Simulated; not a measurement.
# Os2As4, a composed functional: a self-consistent calculation at fixed positions

Program: an electronic-structure code (development build), plane waves with its own PAW datasets. The cell is a slab in vacuum. It was generated, and needn't be a real material.

## Input

Lengths are in Å, energies in eV and positions fractional. Keys for the starting density, mixing and convergence are left out.

```yaml
crystal:
  lattice:
    - [5.972992, 0.0, 0.0]
    - [0.011345, 2.867185, 0.0]
    - [0.0, 0.0, 21.40524741]
  atoms:
    - { symbol: Os, position: [0.993524, 0.007707, 0.55826406] }
    - { symbol: Os, position: [0.51238, 0.527474, 0.43911333] }
    - { symbol: As, position: [0.374512, 0.021627, 0.60290111] }
    - { symbol: As, position: [0.643688, 0.010001, 0.52147468] }
    - { symbol: As, position: [0.127947, 0.555884, 0.47995949] }
    - { symbol: As, position: [0.862985, 0.522005, 0.39709889] }
kpoints:
  mp_grid: { grid: [3, 6, 1], shift: [0.0, 0.0, 0.0] }
magnetization:
  spin_polarized: false
scf:
  occupations: { method: gaussian, width: 0.2755 }
  lower_state_search: "off"
hamiltonian:
  pseudopotentials: { kind: paw }
  xc: { exchange: r2scan, correlation: pbesol }
efield:
  axis: 3
  dipole_correction: true
basis:
  ecutwfc: 500
```

## Result

- Free energy: -42297.2477 eV per cell, -7049.5413 eV per atom (its zero depends on the PAW datasets)
- Energy extrapolated to zero smearing: -42297.1667 eV per cell
- Valence electrons: 92
- k-points at the start of the run: 10
- Spin: not polarised

Electrons near each atom are the smooth valence density's integral over a sphere (radii in Å: Os 1.40, As 1.40). The spheres may overlap, only waves up to 11 Å⁻¹ are summed, and the values aren't ionic charges.

| Atom | Electrons |
|---|---|
| Os 1 | 15.31 |
| Os 2 | 15.17 |
| As 3 | 14.11 |
| As 4 | 14.82 |
| As 5 | 14.70 |
| As 6 | 14.29 |

Long-wave Fourier components of the smooth valence density, as the integral over the cell of the density times exp(-iG·r), in electrons:

| h k l | d, Å | Re | Im |
|---|---|---|---|
| 0 0 1 | 21.405 | -82.6 | -0.11 |
| 0 0 2 | 10.703 | 58.1 | 0.12 |
| 0 0 3 | 7.135 | -28.0 | 0.03 |
| 1 0 0 | 5.973 | 0.31 | 3.15 |
| 1 0 1 | 5.753 | 8.84 | -6.13 |
| 1 0 -1 | 5.753 | -9.90 | 0.41 |
| 0 0 4 | 5.351 | 2.55 | -0.34 |
| 1 0 2 | 5.216 | -12.5 | 5.55 |
| 1 0 -2 | 5.216 | 14.7 | -1.40 |
| 1 0 3 | 4.580 | 8.61 | -0.57 |
| 1 0 -3 | 4.580 | -12.1 | -1.55 |
| 0 0 5 | 4.281 | 11.7 | 0.73 |
| 1 0 4 | 3.986 | 1.45 | -6.93 |
| 1 0 -4 | 3.986 | 2.95 | 7.15 |

This state isn't known to be the ground state.
